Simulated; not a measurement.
# FeGeS4Li2, PBE: a self-consistent calculation at fixed positions

Program: an electronic-structure code (development build), plane waves with its own PAW datasets. The cell is a known structure type with other elements put in, at an estimated volume. It was generated, and needn't be a real material.

## Input

Lengths are in Å, energies in eV and positions fractional. Keys for the starting density, mixing and convergence are left out.

```yaml
crystal:
  lattice:
    - [-3.089754, 3.089754, 3.676165]
    - [3.089754, -3.089754, 3.676165]
    - [3.089754, 3.089754, -3.676165]
  atoms:
    - { symbol: Fe, position: [0.0, 0.0, 0.0] }
    - { symbol: Ge, position: [0.5, 0.5, 0.0] }
    - { symbol: S, position: [0.4654, 0.4654, 0.606] }
    - { symbol: S, position: [0.5346, 0.1406, 0.0] }
    - { symbol: S, position: [0.8594, 0.8594, 0.394] }
    - { symbol: S, position: [0.1406, 0.5346, 0.0] }
    - { symbol: Li, position: [0.75, 0.25, 0.5] }
    - { symbol: Li, position: [0.25, 0.75, 0.5] }
kpoints:
  mp_grid: { grid: [4, 4, 4], shift: [0.0, 0.0, 0.0] }
magnetization:
  spin_polarized: false
scf:
  occupations: { method: fermi_dirac, width: 0.1049 }
  lower_state_search: "off"
hamiltonian:
  pseudopotentials: { kind: paw }
  xc: pbe
basis:
  ecutwfc: 420
```

## Result

- Free energy: -12794.2786 eV per cell, -1599.2848 eV per atom (its zero depends on the PAW datasets)
- Energy extrapolated to zero smearing: -12794.1003 eV per cell
- Valence electrons: 60
- k-points at the start of the run: 13
- Spin: not polarised

Electrons near each atom are the smooth valence density's integral over a sphere (radii in Å: Fe 1.40, Ge 1.40, S 1.32, Li 1.40). The spheres may overlap, only waves up to 11 Å⁻¹ are summed, and the values aren't ionic charges.

| Atom | Electrons |
|---|---|
| Fe 1 | 14.81 |
| Ge 2 | 13.99 |
| S 3 | 5.48 |
| S 4 | 5.48 |
| S 5 | 5.48 |
| S 6 | 5.48 |
| Li 7 | 3.19 |
| Li 8 | 3.19 |

Long-wave Fourier components of the smooth valence density, as its integral over the cell times exp(-iG·r), in electrons:

| h k l | d, Å | Re | Im |
|---|---|---|---|
| 0 1 0 | 4.731 | -0.97 | 0.00 |
| 0 1 -1 | 4.731 | -0.97 | 0.00 |
| 1 0 0 | 4.731 | -0.97 | 0.00 |
| 1 0 -1 | 4.731 | -0.97 | 0.00 |
| 0 0 1 | 4.370 | 21.9 | 0.00 |
| 1 -1 0 | 4.370 | 21.9 | 0.00 |
| 1 1 -1 | 3.676 | 12.6 | 0.00 |
| 1 -1 1 | 3.090 | 16.4 | 0.00 |
| 1 -1 -1 | 3.090 | 16.4 | 0.00 |
| 0 2 -1 | 2.813 | 23.4 | -7.55 |
| 1 1 0 | 2.813 | 23.4 | 7.55 |
| 1 1 -2 | 2.813 | 23.4 | 7.55 |
| 2 0 -1 | 2.813 | 23.4 | -7.55 |
| 0 1 1 | 2.587 | 2.66 | -4.03 |

This state isn't known to be the ground state.
